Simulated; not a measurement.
# Ba3CeTa2F9, r2SCAN: a self-consistent calculation at fixed positions

Program: an electronic-structure code (development build), plane waves with its own PAW datasets. The cell is a known structure type with other elements put in, at an estimated volume. It was generated, and needn't be a real material.

## Input

Lengths are in Å, energies in eV and positions fractional. Keys for the starting density, mixing and convergence are left out.

```yaml
crystal:
  lattice:
    - [6.161769, 0.0, 0.0]
    - [-3.080879, 5.336248, 0.0]
    - [0.0, 0.0, 7.570358]
  atoms:
    - { symbol: Ba, position: [0.33333, 0.66667, 0.665] }
    - { symbol: Ba, position: [0.66667, 0.33333, 0.335] }
    - { symbol: Ba, position: [0.0, 0.0, 0.0] }
    - { symbol: Ce, position: [0.0, 0.0, 0.5] }
    - { symbol: Ta, position: [0.33333, 0.66667, 0.1776] }
    - { symbol: Ta, position: [0.66667, 0.33333, 0.8224] }
    - { symbol: F, position: [0.5, 0.0, 0.0] }
    - { symbol: F, position: [0.0, 0.5, 0.0] }
    - { symbol: F, position: [0.5, 0.5, 0.0] }
    - { symbol: F, position: [0.17082, 0.34164, 0.32515] }
    - { symbol: F, position: [0.65836, 0.82918, 0.32515] }
    - { symbol: F, position: [0.17082, 0.82918, 0.32515] }
    - { symbol: F, position: [0.34164, 0.17082, 0.67485] }
    - { symbol: F, position: [0.82918, 0.65836, 0.67485] }
    - { symbol: F, position: [0.82918, 0.17082, 0.67485] }
kpoints:
  mp_grid: { grid: [4, 4, 3], shift: [0.0, 0.0, 0.0] }
magnetization:
  spin_polarized: false
scf:
  occupations: { method: fermi_dirac, width: 0.0277 }
  lower_state_search: standard
hamiltonian:
  pseudopotentials: { kind: paw }
  xc: r2scan
basis:
  ecutwfc: 500
```

## Result

- Free energy: -51665.1718 eV per cell, -3444.3448 eV per atom (its zero depends on the PAW datasets)
- Energy extrapolated to zero smearing: -51665.1251 eV per cell
- Valence electrons: 131
- k-points at the start of the run: 9
- Spin: not polarised

Electrons near each atom are the smooth valence density's integral over a sphere (radii in Å: Ba 1.40, Ce 1.40, Ta 1.40, F 0.96). The spheres may overlap, only waves up to 11 Å⁻¹ are summed, and the values aren't ionic charges.

| Atom | Electrons |
|---|---|
| Ba 1 | 7.43 |
| Ba 2 | 7.43 |
| Ba 3 | 7.39 |
| Ce 4 | 9.72 |
| Ta 5 | 11.50 |
| Ta 6 | 11.50 |
| F 7 | 6.74 |
| F 8 | 6.74 |
| F 9 | 6.74 |
| F 10 | 6.79 |
| F 11 | 6.79 |
| F 12 | 6.79 |
| F 13 | 6.79 |
| F 14 | 6.79 |
| F 15 | 6.79 |

Long-wave Fourier components of the smooth valence density, as its integral over the cell times exp(-iG·r), in electrons:

| h k l | d, Å | Re | Im |
|---|---|---|---|
| 0 0 1 | 7.570 | 1.71 | 0.00 |
| 1 0 0 | 5.336 | -2.87 | 0.00 |
| 1 -1 0 | 5.336 | -2.87 | 0.00 |
| 0 1 0 | 5.336 | -2.87 | 0.00 |
| 0 1 1 | 4.362 | 4.56 | 0.00 |
| 0 1 -1 | 4.362 | -27.4 | 0.00 |
| 1 0 1 | 4.362 | -27.4 | 0.00 |
| 1 0 -1 | 4.362 | 4.56 | 0.00 |
| 1 -1 1 | 4.362 | 4.56 | 0.00 |
| 1 -1 -1 | 4.362 | -27.4 | 0.00 |
| 0 0 2 | 3.785 | -6.64 | 0.00 |
| 0 1 2 | 3.087 | 12.8 | 0.00 |
| 0 1 -2 | 3.087 | -0.29 | 0.00 |
| 1 0 2 | 3.087 | -0.29 | 0.00 |

This state isn't known to be the ground state.
